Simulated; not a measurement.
# Pt, r2SCAN: a self-consistent calculation at fixed positions

Program: an electronic-structure code (development build), plane waves with its own PAW datasets. The system is an isolated atom, molecule or cluster in a periodic box.

## Input

Lengths are in Å, energies in eV and positions fractional. Keys for the starting density, mixing and convergence are left out.

```yaml
crystal:
  lattice:
    - [7.23944, 0.0, 0.0]
    - [0.0, 7.193491, 0.0]
    - [0.0, 0.0, 7.208956]
  atoms:
    - { symbol: Pt, position: [0.5, 0.5, 0.5], spin: 2.0 }
kpoints:
  mp_grid: { grid: [1, 1, 1], shift: [0.0, 0.0, 0.0] }
magnetization:
  spin_polarized: true
scf:
  occupations: { method: gaussian, width: 0.0112 }
hamiltonian:
  pseudopotentials: { kind: paw }
  xc: r2scan
basis:
  ecutwfc: 500
```

## Result

- Free energy: -12531.1577 eV per cell, -12531.1577 eV per atom (its zero depends on the PAW datasets)
- Energy extrapolated to zero smearing: -12531.1577 eV per cell
- Valence electrons: 18
- k-points at the start of the run: 1 (the crystal's symmetry wasn't imposed)
- Spin: collinear
- Total spin moment of the cell: about 2.0 μB

Electrons near each atom are the smooth valence density's integral over a sphere (radii in Å: Pt 1.40). The spheres may overlap, only waves up to 11 Å⁻¹ are summed, and the values aren't ionic charges. The spin moments are the program's own, from other spheres that don't overlap.

| Atom | Electrons | Spin moment, μB |
|---|---|---|
| Pt 1 | 16.44 | 1.99 |

Long-wave Fourier components of the smooth valence density, as its integral over the cell times exp(-iG·r), in electrons:

| h k l | d, Å | Re | Im |
|---|---|---|---|
| 1 0 0 | 7.239 | -16.3 | 0.00 |
| 0 0 1 | 7.209 | -16.3 | 0.00 |
| 0 1 0 | 7.194 | -16.3 | 0.00 |
| 1 0 1 | 5.108 | 14.8 | 0.00 |
| 1 0 -1 | 5.108 | 15.0 | 0.00 |
| 1 1 0 | 5.103 | 14.7 | 0.00 |
| 1 -1 0 | 5.103 | 15.0 | 0.00 |
| 0 1 1 | 5.092 | 14.8 | 0.00 |
| 0 1 -1 | 5.092 | 15.0 | 0.00 |
| 1 1 1 | 4.165 | -13.3 | 0.00 |
| 1 1 -1 | 4.165 | -13.7 | 0.00 |
| 1 -1 1 | 4.165 | -13.7 | 0.00 |
| 1 -1 -1 | 4.165 | -13.7 | 0.00 |
| 2 0 0 | 3.620 | 12.5 | 0.00 |

This state isn't known to be the ground state.
